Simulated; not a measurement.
# Fe2TmSn2, r2SCAN: a self-consistent calculation at fixed positions

Program: an electronic-structure code (development build), plane waves with its own PAW datasets. The cell is a known structure type with other elements put in, at an estimated volume. It was generated, and needn't be a real material.

## Input

Lengths are in Å, energies in eV and positions fractional. Keys for the starting density, mixing and convergence are left out.

```yaml
crystal:
  lattice:
    - [0.0, 4.19331514, 0.0]
    - [4.19331514, 0.0, 0.0]
    - [2.09665807, 2.09665807, -5.42527972]
  atoms:
    - { symbol: Fe, position: [0.3823, 0.3823, 0.2354] }
    - { symbol: Fe, position: [0.6177, 0.6177, 0.7646] }
    - { symbol: Tm, position: [0.0, 0.0, 0.0] }
    - { symbol: Sn, position: [0.75, 0.25, 0.5] }
    - { symbol: Sn, position: [0.25, 0.75, 0.5] }
kpoints:
  mp_grid: { grid: [5, 5, 4], shift: [0.5, 0.5, 0.5] }
magnetization:
  spin_polarized: false
scf:
  occupations: { method: fermi_dirac }
  lower_state_search: standard
hamiltonian:
  pseudopotentials: { kind: paw }
  xc: r2scan
basis:
  ecutwfc: 500
```

## Result

- Free energy: -33968.9602 eV per cell, -6793.7920 eV per atom (its zero depends on the PAW datasets)
- Energy extrapolated to zero smearing: -33968.7283 eV per cell
- Valence electrons: 83
- k-points at the start of the run: 30
- Spin: not polarised

Electrons near each atom are the smooth valence density's integral over a sphere (radii in Å: Fe 1.40, Tm 1.40, Sn 1.40). The spheres may overlap, only waves up to 11 Å⁻¹ are summed, and the values aren't ionic charges.

| Atom | Electrons |
|---|---|
| Fe 1 | 15.87 |
| Fe 2 | 15.87 |
| Tm 3 | 20.77 |
| Sn 4 | 12.60 |
| Sn 5 | 12.60 |

Long-wave Fourier components of the smooth valence density, as its integral over the cell times exp(-iG·r), in electrons:

| h k l | d, Å | Re | Im |
|---|---|---|---|
| 0 0 1 | 5.425 | -0.50 | 0.00 |
| 0 1 0 | 3.911 | -1.40 | 0.00 |
| 0 1 1 | 3.911 | -1.40 | 0.00 |
| 1 0 0 | 3.911 | -1.40 | 0.00 |
| 1 0 1 | 3.911 | -1.40 | 0.00 |
| 1 1 1 | 2.965 | 22.2 | 0.00 |
| 1 -1 0 | 2.965 | 22.2 | 0.00 |
| 0 1 2 | 2.739 | 28.2 | 0.00 |
| 0 1 -1 | 2.739 | 28.2 | 0.00 |
| 1 0 -1 | 2.739 | 28.2 | 0.00 |
| 1 0 2 | 2.739 | 28.2 | 0.00 |
| 0 0 2 | 2.713 | 8.45 | 0.00 |
| 1 1 0 | 2.602 | 30.6 | 0.00 |
| 1 1 2 | 2.602 | 30.6 | 0.00 |

This state isn't known to be the ground state.
